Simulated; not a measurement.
# NaBiCs2Cl6, a composed functional: a self-consistent calculation at fixed positions

Program: an electronic-structure code (development build), plane waves with its own PAW datasets. The cell is disordered. It was generated, and needn't be a real material.

## Input

Lengths are in Å, energies in eV and positions fractional. Keys for the starting density, mixing and convergence are left out.

```yaml
crystal:
  lattice:
    - [7.492957, 0.309448, 1.395076]
    - [-1.63937, 6.607367, -0.003163]
    - [0.178999, 0.134494, 6.920031]
  atoms:
    - { symbol: Na, position: [0.60868, 0.772995, 0.418216] }
    - { symbol: Bi, position: [0.590054, 0.284336, 0.399955] }
    - { symbol: Cs, position: [0.117874, 0.428944, 0.467448] }
    - { symbol: Cs, position: [0.882982, 0.871518, 0.84526] }
    - { symbol: Cl, position: [0.611644, 0.380942, 0.936418] }
    - { symbol: Cl, position: [0.009006, 0.945193, 0.298291] }
    - { symbol: Cl, position: [0.397099, 0.038626, 0.068587] }
    - { symbol: Cl, position: [0.278934, 0.955357, 0.463149] }
    - { symbol: Cl, position: [0.425926, 0.664633, 0.04709] }
    - { symbol: Cl, position: [0.899019, 0.336362, 0.065887] }
kpoints:
  mp_grid: { grid: [3, 3, 3], shift: [0.0, 0.0, 0.0] }
magnetization:
  spin_polarized: false
scf:
  occupations: { method: fermi_dirac }
  lower_state_search: "off"
hamiltonian:
  pseudopotentials: { kind: paw }
  xc: { exchange: r2scan, correlation: pbesol }
basis:
  ecutwfc: 500
```

## Result

- Free energy: -31835.1938 eV per cell, -3183.5194 eV per atom (its zero depends on the PAW datasets)
- Energy extrapolated to zero smearing: -31835.1143 eV per cell
- Valence electrons: 84
- k-points at the start of the run: 14
- Spin: not polarised

Electrons near each atom are the smooth valence density's integral over a sphere (radii in Å: Na 1.40, Bi 1.40, Cs 1.40, Cl 1.28). The spheres may overlap, only waves up to 11 Å⁻¹ are summed, and the values aren't ionic charges.

| Atom | Electrons |
|---|---|
| Na 1 | 8.14 |
| Bi 2 | 12.57 |
| Cs 3 | 6.69 |
| Cs 4 | 6.69 |
| Cl 5 | 6.14 |
| Cl 6 | 6.23 |
| Cl 7 | 6.10 |
| Cl 8 | 6.22 |
| Cl 9 | 6.10 |
| Cl 10 | 6.20 |

Long-wave Fourier components of the smooth valence density, as the integral over the cell of the density times exp(-iG·r), in electrons:

| h k l | d, Å | Re | Im |
|---|---|---|---|
| 1 0 0 | 7.302 | -11.9 | 6.77 |
| 0 0 1 | 6.760 | -5.21 | -19.2 |
| 0 1 0 | 6.664 | 4.05 | -4.23 |
| 1 0 1 | 5.599 | 0.06 | 9.74 |
| 1 -1 0 | 5.515 | -1.28 | -8.72 |
| 0 1 1 | 4.884 | -6.87 | -2.22 |
| 0 1 -1 | 4.619 | 1.01 | 3.13 |
| 1 -1 1 | 4.541 | -2.79 | 5.40 |
| 1 0 -1 | 4.500 | 3.58 | -2.98 |
| 1 1 0 | 4.487 | 8.13 | -4.09 |
| 1 1 1 | 4.071 | 0.99 | -7.29 |
| 1 -1 -1 | 4.048 | 0.14 | -2.63 |
| 2 0 0 | 3.651 | 12.5 | -6.60 |
| 2 0 1 | 3.548 | -2.96 | 16.7 |

This state isn't known to be the ground state.
